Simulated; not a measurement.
# RbLuS2, HSE06: a self-consistent calculation at fixed positions

Program: an electronic-structure code (development build), plane waves with its own PAW datasets. The cell is a known structure type with other elements put in, at an estimated volume. It was generated, and needn't be a real material.

## Input

Lengths are in Å, energies in eV and positions fractional. Keys for the starting density, mixing and convergence are left out.

```yaml
crystal:
  lattice:
    - [1.940681, 3.361357, 0.0]
    - [-1.940681, 3.361357, 0.0]
    - [0.0, -2.240901, 7.653475]
  atoms:
    - { symbol: Rb, position: [0.0, 0.0, 0.0] }
    - { symbol: Lu, position: [0.5, 0.5, 0.5] }
    - { symbol: S, position: [0.22811, 0.22811, 0.68433] }
    - { symbol: S, position: [0.77189, 0.77189, 0.31567] }
kpoints:
  mp_grid: { grid: [3, 3, 1], shift: [0, 0, 0] }
magnetization:
  spin_polarized: false
scf:
  occupations: { method: fermi_dirac, width: 0.1304 }
hamiltonian:
  pseudopotentials: { kind: paw }
  xc: hse06
basis:
  ecutwfc: 420
```

## Result

The hybrid ran on the mesh above. Its free energy and density were then corrected to a 5×5×3 mesh, by adding the change that a PBE run showed between the two meshes.

- Free energy: -19814.9497 eV per cell, -4953.7374 eV per atom (its zero depends on the PAW datasets)
- Valence electrons: 46
- k-points at the start of the run: 4
- Spin: not polarised

Electrons near each atom are the smooth valence density's integral over a sphere (radii in Å: Rb 1.40, Lu 1.40, S 1.32). The spheres may overlap, only waves up to 11 Å⁻¹ are summed, and the values aren't ionic charges.

| Atom | Electrons |
|---|---|
| Rb 1 | 7.48 |
| Lu 2 | 22.91 |
| S 3 | 5.49 |
| S 4 | 5.49 |

Long-wave Fourier components of the smooth valence density, as its integral over the cell times exp(-iG·r), in electrons:

| h k l | d, Å | Re | Im |
|---|---|---|---|
| 0 0 1 | 7.654 | -19.8 | 0.00 |
| 0 0 2 | 3.827 | 19.5 | 0.00 |
| 0 1 0 | 3.326 | -12.5 | 0.00 |
| 1 0 0 | 3.326 | -12.5 | 0.00 |
| 1 1 -1 | 3.326 | -12.5 | 0.00 |
| 1 1 0 | 3.226 | 16.6 | 0.00 |
| 0 1 -1 | 3.226 | 16.6 | 0.00 |
| 1 0 -1 | 3.226 | 16.6 | 0.00 |
| 0 1 1 | 2.901 | 25.2 | 0.00 |
| 1 0 1 | 2.901 | 25.2 | 0.00 |
| 1 1 -2 | 2.901 | 25.2 | 0.00 |
| 0 1 -2 | 2.712 | -9.74 | 0.00 |
| 1 0 -2 | 2.712 | -9.74 | 0.00 |
| 1 1 1 | 2.712 | -9.74 | 0.00 |

This state isn't known to be the ground state.
